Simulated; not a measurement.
# Bi2Te2S, PBE: a self-consistent calculation at fixed positions

Program: an electronic-structure code (development build), plane waves with its own PAW datasets. The cell is strained, with displaced atoms. It was generated, and needn't be a real material.

## Input

Lengths are in Å, energies in eV and positions fractional. Keys for the starting density, mixing and convergence are left out.

```yaml
crystal:
  lattice:
    - [-0.061238, -2.221418, 3.693196]
    - [0.918172, -1.97994, -3.680305]
    - [10.240619, 0.099671, -0.110873]
  atoms:
    - { symbol: Bi, position: [0.617316, 0.204089, 0.176342] }
    - { symbol: Bi, position: [0.371509, 0.764972, 0.842506] }
    - { symbol: Te, position: [0.219645, 0.456347, 0.364146] }
    - { symbol: Te, position: [0.752355, 0.585715, 0.63771] }
    - { symbol: S, position: [0.000745, 0.000633, 0.00839] }
kpoints:
  mp_grid: { grid: [5, 5, 2], shift: [0.0, 0.5, 0.5] }
magnetization:
  spin_polarized: false
scf:
  occupations: { method: fermi_dirac }
  lower_state_search: "off"
hamiltonian:
  pseudopotentials: { kind: paw }
  xc: pbe
basis:
  ecutwfc: 420
```

## Result

- Free energy: -39656.2453 eV per cell, -7931.2491 eV per atom (its zero depends on the PAW datasets)
- Energy extrapolated to zero smearing: -39656.2438 eV per cell
- Valence electrons: 68
- k-points at the start of the run: 25
- Spin: not polarised

Electrons near each atom are the smooth valence density's integral over a sphere (radii in Å: Bi 1.40, Te 1.40, S 1.32). The spheres may overlap, only waves up to 11 Å⁻¹ are summed, and the values aren't ionic charges.

| Atom | Electrons |
|---|---|
| Bi 1 | 12.66 |
| Bi 2 | 12.61 |
| Te 3 | 14.02 |
| Te 4 | 13.98 |
| S 5 | 5.22 |

Long-wave Fourier components of the smooth valence density, as its integral over the cell times exp(-iG·r), in electrons:

| h k l | d, Å | Re | Im |
|---|---|---|---|
| 0 0 1 | 9.945 | -0.30 | -0.98 |
| 0 0 2 | 4.973 | -10.8 | 0.90 |
| 1 0 0 | 3.711 | -7.83 | -0.31 |
| 1 -1 0 | 3.681 | -5.60 | 2.36 |
| 0 1 1 | 3.672 | -4.28 | -1.61 |
| 1 -1 -1 | 3.630 | -14.4 | -4.28 |
| 0 1 0 | 3.596 | -12.7 | 2.91 |
| 1 0 1 | 3.593 | -9.64 | -1.74 |
| 1 0 -1 | 3.372 | 0.45 | -0.10 |
| 0 0 3 | 3.315 | 3.30 | 2.26 |
| 0 1 2 | 3.311 | -2.62 | -1.54 |
| 1 -1 1 | 3.298 | -1.91 | 4.00 |
| 1 -1 -2 | 3.191 | 35.2 | 5.23 |
| 0 1 -1 | 3.151 | 35.6 | 0.33 |

This state isn't known to be the ground state.
